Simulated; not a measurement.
# SnF2N2H4, PBE: a self-consistent calculation at fixed positions

Program: an electronic-structure code (development build), plane waves with its own PAW datasets. The cell is strained, with displaced atoms. It was generated, and needn't be a real material.

## Input

Lengths are in Å, energies in eV and positions fractional. Keys for the starting density, mixing and convergence are left out.

```yaml
crystal:
  lattice:
    - [0.029146, 3.31225, 0.017923]
    - [5.395037, -1.608158, -0.02688]
    - [1.397525, -0.014524, -4.993812]
  atoms:
    - { symbol: Sn, position: [0.998731, 0.002775, 0.99738] }
    - { symbol: F, position: [0.889492, 0.766476, 0.754681] }
    - { symbol: F, position: [0.127584, 0.2366, 0.247611] }
    - { symbol: "N", position: [0.609104, 0.213708, 0.771725] }
    - { symbol: "N", position: [0.391518, 0.785093, 0.234682] }
    - { symbol: H, position: [0.605723, 0.223055, 0.56473] }
    - { symbol: H, position: [0.390199, 0.776088, 0.436369] }
    - { symbol: H, position: [0.698447, 0.401136, 0.77779] }
    - { symbol: H, position: [0.30018, 0.600504, 0.224663] }
kpoints:
  mp_grid: { grid: [6, 4, 4], shift: [0.0, 0.5, 0.5] }
magnetization:
  spin_polarized: false
scf:
  occupations: { method: fermi_dirac }
  lower_state_search: "off"
hamiltonian:
  pseudopotentials: { kind: paw }
  xc: pbe
basis:
  ecutwfc: 420
```

## Result

- Free energy: -8475.5261 eV per cell, -941.7251 eV per atom (its zero depends on the PAW datasets)
- Energy extrapolated to zero smearing: -8475.5261 eV per cell
- Valence electrons: 42
- k-points at the start of the run: 48
- Spin: not polarised

Electrons near each atom are the smooth valence density's integral over a sphere (radii in Å: Sn 1.40, F 0.96, N 1.02, H 0.66). The spheres may overlap, only waves up to 11 Å⁻¹ are summed, and the values aren't ionic charges.

| Atom | Electrons |
|---|---|
| Sn 1 | 12.54 |
| F 2 | 6.71 |
| F 3 | 6.70 |
| N 4 | 5.30 |
| N 5 | 5.31 |
| H 6 | 0.87 |
| H 7 | 0.92 |
| H 8 | 0.94 |
| H 9 | 0.96 |

Long-wave Fourier components of the smooth valence density, as its integral over the cell times exp(-iG·r), in electrons:

| h k l | d, Å | Re | Im |
|---|---|---|---|
| 0 1 0 | 5.204 | 13.4 | -0.18 |
| 0 0 1 | 4.989 | 11.1 | 0.13 |
| 0 1 1 | 4.222 | 6.99 | 0.05 |
| 0 1 -1 | 3.192 | 11.4 | -0.49 |
| 1 0 0 | 3.174 | 9.85 | -0.39 |
| 1 -1 0 | 3.138 | 9.89 | -0.14 |
| 1 -1 -1 | 2.774 | -4.47 | 0.23 |
| 1 0 1 | 2.771 | -4.68 | 0.72 |
| 0 2 1 | 2.618 | 7.26 | -0.09 |
| 0 2 0 | 2.602 | -8.96 | -0.10 |
| 1 0 -1 | 2.594 | 19.1 | -0.30 |
| 1 -1 1 | 2.552 | 18.6 | -0.13 |
| 0 1 2 | 2.535 | 6.01 | 0.12 |
| 0 0 2 | 2.494 | -8.91 | 0.61 |

This state isn't known to be the ground state.
